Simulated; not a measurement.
# Pr4Au2P4O2, PBE: a self-consistent calculation at fixed positions

Program: an electronic-structure code (development build), plane waves with its own PAW datasets. The cell matches entry 4333896 of the Crystallography Open Database, at 1.013 times its volume per atom.

## Input

Lengths are in Å, energies in eV and positions fractional. Keys for the starting density, mixing and convergence are left out.

```yaml
crystal:
  lattice:
    - [0.0, 4.245527, 0.0]
    - [7.549702, -2.122764, 0.0]
    - [-1.023337, 2.122764, -7.539549]
  atoms:
    - { symbol: Pr, position: [0.13209, 0.95247, 0.68829] }
    - { symbol: Pr, position: [0.86791, 0.04753, 0.31171] }
    - { symbol: Pr, position: [0.17322, 0.61468, 0.26824] }
    - { symbol: Pr, position: [0.82678, 0.38532, 0.73176] }
    - { symbol: Au, position: [0.4117, 0.69816, 0.87476] }
    - { symbol: Au, position: [0.5883, 0.30184, 0.12524] }
    - { symbol: P, position: [0.1487, 0.2689, 0.9715] }
    - { symbol: P, position: [0.8513, 0.7311, 0.0285] }
    - { symbol: P, position: [0.5495, 0.646, 0.547] }
    - { symbol: P, position: [0.4505, 0.354, 0.453] }
    - { symbol: O, position: [0.277, 0.9241, 0.3701] }
    - { symbol: O, position: [0.723, 0.0759, 0.6299] }
kpoints:
  mp_grid: { grid: [5, 3, 3], shift: [0.5, 0.5, 0.0] }
magnetization:
  spin_polarized: false
scf:
  occupations: { method: fermi_dirac }
  lower_state_search: "off"
hamiltonian:
  pseudopotentials: { kind: paw }
  xc: pbe
basis:
  ecutwfc: 420
```

## Result

- Free energy: -58207.8336 eV per cell, -4850.6528 eV per atom (its zero depends on the PAW datasets)
- Energy extrapolated to zero smearing: -58206.9504 eV per cell
- Valence electrons: 122
- k-points at the start of the run: 23
- Spin: not polarised

Electrons near each atom are the smooth valence density's integral over a sphere (radii in Å: Pr 1.40, Au 1.40, P 1.39, O 0.95). The spheres may overlap, only waves up to 11 Å⁻¹ are summed, and the values aren't ionic charges.

| Atom | Electrons |
|---|---|
| Pr 1 | 10.41 |
| Pr 2 | 10.41 |
| Pr 3 | 10.43 |
| Pr 4 | 10.43 |
| Au 5 | 18.05 |
| Au 6 | 18.05 |
| P 7 | 4.68 |
| P 8 | 4.68 |
| P 9 | 4.68 |
| P 10 | 4.68 |
| O 11 | 5.66 |
| O 12 | 5.66 |

Long-wave Fourier components of the smooth valence density, as its integral over the cell times exp(-iG·r), in electrons:

| h k l | d, Å | Re | Im |
|---|---|---|---|
| 0 0 1 | 7.540 | 6.17 | 0.00 |
| 0 1 0 | 7.481 | -2.65 | 0.00 |
| 0 1 -1 | 5.708 | -5.10 | 0.00 |
| 0 1 1 | 4.986 | -26.3 | 0.00 |
| 1 0 0 | 3.979 | -10.3 | 0.00 |
| 1 -1 1 | 3.979 | -10.3 | 0.00 |
| 1 -1 0 | 3.906 | -11.6 | 0.00 |
| 1 0 1 | 3.906 | -11.6 | 0.00 |
| 0 0 2 | 3.770 | -16.0 | 0.00 |
| 0 2 0 | 3.741 | -8.64 | 0.00 |
| 0 1 -2 | 3.565 | 22.3 | 0.00 |
| 0 2 -1 | 3.546 | -24.3 | 0.00 |
| 1 0 -1 | 3.228 | -11.9 | 0.00 |
| 1 -1 2 | 3.228 | -11.9 | 0.00 |

This state isn't known to be the ground state.
